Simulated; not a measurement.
# Au2InYb, PBE: a self-consistent calculation at fixed positions

Program: an electronic-structure code (development build), plane waves with its own PAW datasets. The cell is a known structure type with other elements put in, then strained and with its atoms displaced. It was generated, and needn't be a real material.

## Input

Lengths are in Å, energies in eV and positions fractional. Keys for the starting density, mixing and convergence are left out.

```yaml
crystal:
  lattice:
    - [-0.000911, 3.47174, 3.46694]
    - [3.471909, -0.004482, 3.470512]
    - [3.468298, 3.4717, -0.000871]
  atoms:
    - { symbol: Au, position: [0.290501, 0.286849, 0.28128] }
    - { symbol: Au, position: [0.755762, 0.713254, 0.754786] }
    - { symbol: In, position: [0.022495, 0.012181, 0.92395] }
    - { symbol: Yb, position: [0.524088, 0.488994, 0.502293] }
kpoints:
  mp_grid: { grid: [5, 5, 5], shift: [0.5, 0.0, 0.5] }
magnetization:
  spin_polarized: false
scf:
  occupations: { method: fermi_dirac }
  lower_state_search: "off"
hamiltonian:
  pseudopotentials: { kind: paw }
  xc: pbe
basis:
  ecutwfc: 420
```

## Result

- Free energy: -45693.4576 eV per cell, -11423.3644 eV per atom (its zero depends on the PAW datasets)
- Energy extrapolated to zero smearing: -45693.3847 eV per cell
- Valence electrons: 75
- k-points at the start of the run: 63
- Spin: not polarised

Electrons near each atom are the smooth valence density's integral over a sphere (radii in Å: Au 1.40, In 1.40, Yb 1.40). The spheres may overlap, only waves up to 11 Å⁻¹ are summed, and the values aren't ionic charges.

| Atom | Electrons |
|---|---|
| Au 1 | 17.97 |
| Au 2 | 17.91 |
| In 3 | 11.55 |
| Yb 4 | 22.17 |

Long-wave Fourier components of the smooth valence density, as its integral over the cell times exp(-iG·r), in electrons:

| h k l | d, Å | Re | Im |
|---|---|---|---|
| 0 1 0 | 4.013 | -16.2 | -2.01 |
| 1 0 0 | 4.007 | -12.6 | 2.01 |
| 0 0 1 | 4.007 | -13.1 | 4.84 |
| 1 1 1 | 4.006 | 1.56 | 1.19 |
| 1 0 1 | 3.474 | 0.58 | 6.50 |
| 0 1 1 | 3.471 | 0.70 | 7.14 |
| 1 1 0 | 3.469 | 1.47 | 0.31 |
| 1 -1 0 | 2.457 | 38.8 | -6.26 |
| 0 1 -1 | 2.456 | 38.1 | 0.10 |
| 1 2 1 | 2.454 | 34.8 | -3.12 |
| 1 1 2 | 2.454 | 34.1 | -3.48 |
| 2 1 1 | 2.453 | 34.9 | -9.20 |
| 1 0 -1 | 2.453 | 38.1 | -6.10 |
| 1 -1 1 | 2.096 | -7.05 | 4.80 |

This state isn't known to be the ground state.
